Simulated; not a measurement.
# Cl2Ba2H2, PBE: a self-consistent calculation at fixed positions

Program: an electronic-structure code (development build), plane waves with its own PAW datasets. The cell is strained, with displaced atoms. It was generated, and needn't be a real material.

## Input

Lengths are in Å, energies in eV and positions fractional. Keys for the starting density, mixing and convergence are left out.

```yaml
crystal:
  lattice:
    - [4.389812, 0.06067, 0.0841]
    - [0.06067, 4.411934, 0.020209]
    - [0.138534, 0.03329, 7.317293]
  atoms:
    - { symbol: Cl, position: [0.244535, 0.24611, 0.646373] }
    - { symbol: Cl, position: [0.761598, 0.738048, 0.33755] }
    - { symbol: Ba, position: [0.246187, 0.246133, 0.210831] }
    - { symbol: Ba, position: [0.749078, 0.750586, 0.788947] }
    - { symbol: H, position: [0.748871, 0.238866, 0.004331] }
    - { symbol: H, position: [0.249642, 0.74812, 0.991176] }
kpoints:
  mp_grid: { grid: [4, 4, 3], shift: [0.0, 0.0, 0.0] }
magnetization:
  spin_polarized: false
scf:
  occupations: { method: fermi_dirac }
  lower_state_search: "off"
hamiltonian:
  pseudopotentials: { kind: paw }
  xc: pbe
basis:
  ecutwfc: 420
```

## Result

- Free energy: -14099.3905 eV per cell, -2349.8984 eV per atom (its zero depends on the PAW datasets)
- Energy extrapolated to zero smearing: -14099.3905 eV per cell
- Valence electrons: 36
- k-points at the start of the run: 26
- Spin: not polarised

Electrons near each atom are the smooth valence density's integral over a sphere (radii in Å: Cl 1.28, Ba 1.40, H 0.66). The spheres may overlap, only waves up to 11 Å⁻¹ are summed, and the values aren't ionic charges.

| Atom | Electrons |
|---|---|
| Cl 1 | 6.23 |
| Cl 2 | 6.23 |
| Ba 3 | 7.34 |
| Ba 4 | 7.33 |
| H 5 | 0.64 |
| H 6 | 0.64 |

Long-wave Fourier components of the smooth valence density, as its integral over the cell times exp(-iG·r), in electrons:

| h k l | d, Å | Re | Im |
|---|---|---|---|
| 0 0 1 | 7.313 | -1.12 | -0.33 |
| 0 1 0 | 4.411 | -0.05 | -0.01 |
| 1 0 0 | 4.386 | 0.67 | -0.02 |
| 1 0 1 | 3.826 | -2.06 | 0.08 |
| 0 1 1 | 3.791 | -1.71 | 0.68 |
| 0 1 -1 | 3.763 | 2.08 | 0.10 |
| 1 0 -1 | 3.700 | 1.38 | 0.67 |
| 0 0 2 | 3.657 | -9.53 | -0.28 |
| 1 1 0 | 3.154 | -13.4 | -0.34 |
| 1 -1 0 | 3.068 | 12.8 | -0.42 |
| 1 1 1 | 2.931 | 3.96 | 0.39 |
| 1 0 2 | 2.862 | -9.15 | -0.56 |
| 1 1 -1 | 2.861 | 3.83 | -0.06 |
| 1 -1 1 | 2.851 | -4.27 | 0.12 |

This state isn't known to be the ground state.
